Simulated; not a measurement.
# Hg4Ca2, PBE: a self-consistent calculation at fixed positions

Program: an electronic-structure code (development build), plane waves with its own PAW datasets. The cell is a known structure type with other elements put in, at an estimated volume. It was generated, and needn't be a real material.

## Input

Lengths are in Å, energies in eV and positions fractional. Keys for the starting density, mixing and convergence are left out.

```yaml
crystal:
  lattice:
    - [6.272936, 0.0, 0.0]
    - [0.0, 6.546377, 0.0]
    - [0.0, 0.0, 4.13686]
  atoms:
    - { symbol: Hg, position: [0.275, 0.325, 0.0] }
    - { symbol: Hg, position: [0.725, 0.675, 0.0] }
    - { symbol: Hg, position: [0.775, 0.175, 0.5] }
    - { symbol: Hg, position: [0.225, 0.825, 0.5] }
    - { symbol: Ca, position: [0.0, 0.0, 0.0] }
    - { symbol: Ca, position: [0.5, 0.5, 0.5] }
kpoints:
  mp_grid: { grid: [3, 3, 4], shift: [0.0, 0.5, 0.5] }
magnetization:
  spin_polarized: false
scf:
  occupations: { method: gaussian, width: 0.087 }
  lower_state_search: "off"
hamiltonian:
  pseudopotentials: { kind: paw }
  xc: pbe
basis:
  ecutwfc: 420
```

## Result

- Free energy: -58885.9755 eV per cell, -9814.3292 eV per atom (its zero depends on the PAW datasets)
- Energy extrapolated to zero smearing: -58885.9691 eV per cell
- Valence electrons: 100
- k-points at the start of the run: 8
- Spin: not polarised

Electrons near each atom are the smooth valence density's integral over a sphere (radii in Å: Hg 1.40, Ca 1.40). The spheres may overlap, only waves up to 11 Å⁻¹ are summed, and the values aren't ionic charges.

| Atom | Electrons |
|---|---|
| Hg 1 | 18.65 |
| Hg 2 | 18.65 |
| Hg 3 | 18.65 |
| Hg 4 | 18.65 |
| Ca 5 | 8.77 |
| Ca 6 | 8.77 |

Long-wave Fourier components of the smooth valence density, as its integral over the cell times exp(-iG·r), in electrons:

| h k l | d, Å | Re | Im |
|---|---|---|---|
| 1 1 0 | 4.529 | 19.2 | 0.00 |
| 1 -1 0 | 4.529 | 19.2 | 0.00 |
| 0 1 1 | 3.497 | -12.9 | 0.00 |
| 0 1 -1 | 3.497 | -12.9 | 0.00 |
| 1 0 1 | 3.454 | 3.67 | 0.00 |
| 1 0 -1 | 3.454 | 3.67 | 0.00 |
| 0 2 0 | 3.273 | -19.3 | 0.00 |
| 2 0 0 | 3.136 | -37.5 | 0.00 |
| 1 1 1 | 3.054 | -44.6 | 0.00 |
| 1 1 -1 | 3.054 | -44.6 | 0.00 |
| 1 -1 1 | 3.054 | 44.6 | 0.00 |
| 1 -1 -1 | 3.054 | 44.6 | 0.00 |
| 1 2 0 | 2.902 | 38.6 | 0.00 |
| 1 -2 0 | 2.902 | -38.6 | 0.00 |

This state isn't known to be the ground state.
